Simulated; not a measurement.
# K2Cl2O6, a composed functional: a self-consistent calculation at fixed positions

Program: an electronic-structure code (development build), plane waves with its own PAW datasets. The cell is strained, with displaced atoms. It was generated, and needn't be a real material.

## Input

Lengths are in Å, energies in eV and positions fractional. Keys for the starting density, mixing and convergence are left out.

```yaml
crystal:
  lattice:
    - [4.619147, 0.041768, 0.012153]
    - [0.050229, 5.659821, -0.053108]
    - [2.207742, -0.04327, 6.665019]
  atoms:
    - { symbol: K, position: [0.681154, 0.273738, 0.712027] }
    - { symbol: K, position: [0.374021, 0.749216, 0.270423] }
    - { symbol: Cl, position: [0.964511, 0.246153, 0.156164] }
    - { symbol: Cl, position: [0.024123, 0.766528, 0.84333] }
    - { symbol: O, position: [0.287493, 0.264184, 0.103499] }
    - { symbol: O, position: [0.648416, 0.751732, 0.892107] }
    - { symbol: O, position: [0.857598, 0.484126, 0.294443] }
    - { symbol: O, position: [0.125547, 0.975995, 0.700629] }
    - { symbol: O, position: [0.131698, 0.538189, 0.71509] }
    - { symbol: O, position: [0.837269, 0.031543, 0.337614] }
kpoints:
  mp_grid: { grid: [3, 2, 2], shift: [0, 0, 0] }
magnetization:
  spin_polarized: false
scf:
  occupations: { method: fermi_dirac, width: 0.0298 }
hamiltonian:
  pseudopotentials: { kind: paw }
  xc:
    exchange: pbe
    correlation: pbe
    exx: [{ coeff: 0.228, omega: 1.017 }, { coeff: 0.092 }]
basis:
  ecutwfc: 420
```

## Result

The hybrid ran on the mesh above. Its free energy and density were then corrected to a 4×3×3 mesh, by adding the change that a PBE run showed between the two meshes.

- Free energy: -8629.7738 eV per cell, -862.9774 eV per atom (its zero depends on the PAW datasets)
- Valence electrons: 68
- k-points at the start of the run: 8
- Spin: not polarised

Electrons near each atom are the smooth valence density's integral over a sphere (radii in Å: K 1.40, Cl 1.28, O 0.95). The spheres may overlap, only waves up to 11 Å⁻¹ are summed, and the values aren't ionic charges.

| Atom | Electrons |
|---|---|
| K 1 | 7.85 |
| K 2 | 7.85 |
| Cl 3 | 8.06 |
| Cl 4 | 7.95 |
| O 5 | 5.98 |
| O 6 | 5.66 |
| O 7 | 5.69 |
| O 8 | 5.79 |
| O 9 | 5.79 |
| O 10 | 5.56 |

Long-wave Fourier components of the smooth valence density, as the integral over the cell of the density times exp(-iG·r), in electrons:

| h k l | d, Å | Re | Im |
|---|---|---|---|
| 0 0 1 | 6.658 | 4.97 | 0.60 |
| 0 1 0 | 5.658 | -0.84 | 0.66 |
| 1 0 0 | 4.380 | 10.6 | 1.85 |
| 0 1 -1 | 4.353 | 3.07 | 0.55 |
| 1 0 1 | 4.347 | -1.03 | -0.70 |
| 0 1 1 | 4.272 | -6.03 | 1.12 |
| 1 1 0 | 3.503 | 5.23 | -2.88 |
| 1 1 1 | 3.465 | -20.1 | 1.07 |
| 1 -1 1 | 3.430 | 20.3 | 1.11 |
| 1 -1 0 | 3.426 | -3.97 | 2.90 |
| 0 0 2 | 3.329 | -25.0 | 0.96 |
| 1 0 -1 | 3.220 | -2.80 | -4.31 |
| 1 0 2 | 3.181 | -18.9 | -1.33 |
| 0 1 -2 | 2.893 | 17.9 | -3.19 |

This state isn't known to be the ground state.
